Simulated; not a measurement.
# GaBi4Se8, PBE: a self-consistent calculation at fixed positions

Program: an electronic-structure code (development build), plane waves with its own PAW datasets. The cell is a known structure type with other elements put in, then strained and with its atoms displaced. It was generated, and needn't be a real material.

## Input

Lengths are in Å, energies in eV and positions fractional. Keys for the starting density, mixing and convergence are left out.

```yaml
crystal:
  lattice:
    - [0.011676, 5.399503, 5.435925]
    - [5.42071, -0.006062, 5.453663]
    - [5.439704, 5.436235, -0.025056]
  atoms:
    - { symbol: Ga, position: [0.988288, 0.032935, 0.982548] }
    - { symbol: Bi, position: [0.602901, 0.611523, 0.603888] }
    - { symbol: Bi, position: [0.187256, 0.579686, 0.622449] }
    - { symbol: Bi, position: [0.591811, 0.616519, 0.209715] }
    - { symbol: Bi, position: [0.618451, 0.189453, 0.584499] }
    - { symbol: Se, position: [0.346751, 0.367783, 0.358726] }
    - { symbol: Se, position: [0.897044, 0.367528, 0.364539] }
    - { symbol: Se, position: [0.365269, 0.33737, 0.917267] }
    - { symbol: Se, position: [0.374755, 0.888954, 0.364004] }
    - { symbol: Se, position: [0.88688, 0.835299, 0.873349] }
    - { symbol: Se, position: [0.396722, 0.872114, 0.866776] }
    - { symbol: Se, position: [0.877668, 0.86774, 0.416085] }
    - { symbol: Se, position: [0.860146, 0.400627, 0.852604] }
kpoints:
  mp_grid: { grid: [3, 3, 3], shift: [0.0, 0.5, 0.0] }
magnetization:
  spin_polarized: false
scf:
  occupations: { method: fermi_dirac }
  lower_state_search: "off"
hamiltonian:
  pseudopotentials: { kind: paw }
  xc: pbe
basis:
  ecutwfc: 420
```

## Result

- Free energy: -97118.7164 eV per cell, -7470.6705 eV per atom (its zero depends on the PAW datasets)
- Energy extrapolated to zero smearing: -97118.6334 eV per cell
- Valence electrons: 201
- k-points at the start of the run: 14
- Spin: not polarised

Electrons near each atom are the smooth valence density's integral over a sphere (radii in Å: Ga 1.40, Bi 1.40, Se 1.40). The spheres may overlap, only waves up to 11 Å⁻¹ are summed, and the values aren't ionic charges.

| Atom | Electrons |
|---|---|
| Ga 1 | 11.94 |
| Bi 2 | 12.95 |
| Bi 3 | 12.98 |
| Bi 4 | 13.09 |
| Bi 5 | 12.97 |
| Se 6 | 15.02 |
| Se 7 | 15.25 |
| Se 8 | 15.06 |
| Se 9 | 15.32 |
| Se 10 | 15.04 |
| Se 11 | 15.03 |
| Se 12 | 15.03 |
| Se 13 | 15.15 |

Long-wave Fourier components of the smooth valence density, as its integral over the cell times exp(-iG·r), in electrons:

| h k l | d, Å | Re | Im |
|---|---|---|---|
| 0 0 1 | 6.306 | -14.6 | 11.4 |
| 0 1 0 | 6.276 | -14.4 | 9.12 |
| 1 1 1 | 6.267 | -14.8 | -11.1 |
| 1 0 0 | 6.249 | -10.8 | 9.78 |
| 1 1 0 | 5.457 | 7.29 | -2.54 |
| 0 1 1 | 5.424 | 12.5 | -2.08 |
| 1 0 1 | 5.421 | 9.82 | 1.45 |
| 0 1 -1 | 3.861 | 15.2 | -2.94 |
| 1 0 -1 | 3.850 | 14.5 | -8.78 |
| 1 1 2 | 3.845 | 16.7 | 8.73 |
| 1 2 1 | 3.845 | 12.9 | -8.60 |
| 2 1 1 | 3.831 | 13.6 | -3.71 |
| 1 -1 0 | 3.824 | 12.3 | 1.41 |
| 1 1 -1 | 3.297 | 14.1 | -9.85 |

This state isn't known to be the ground state.
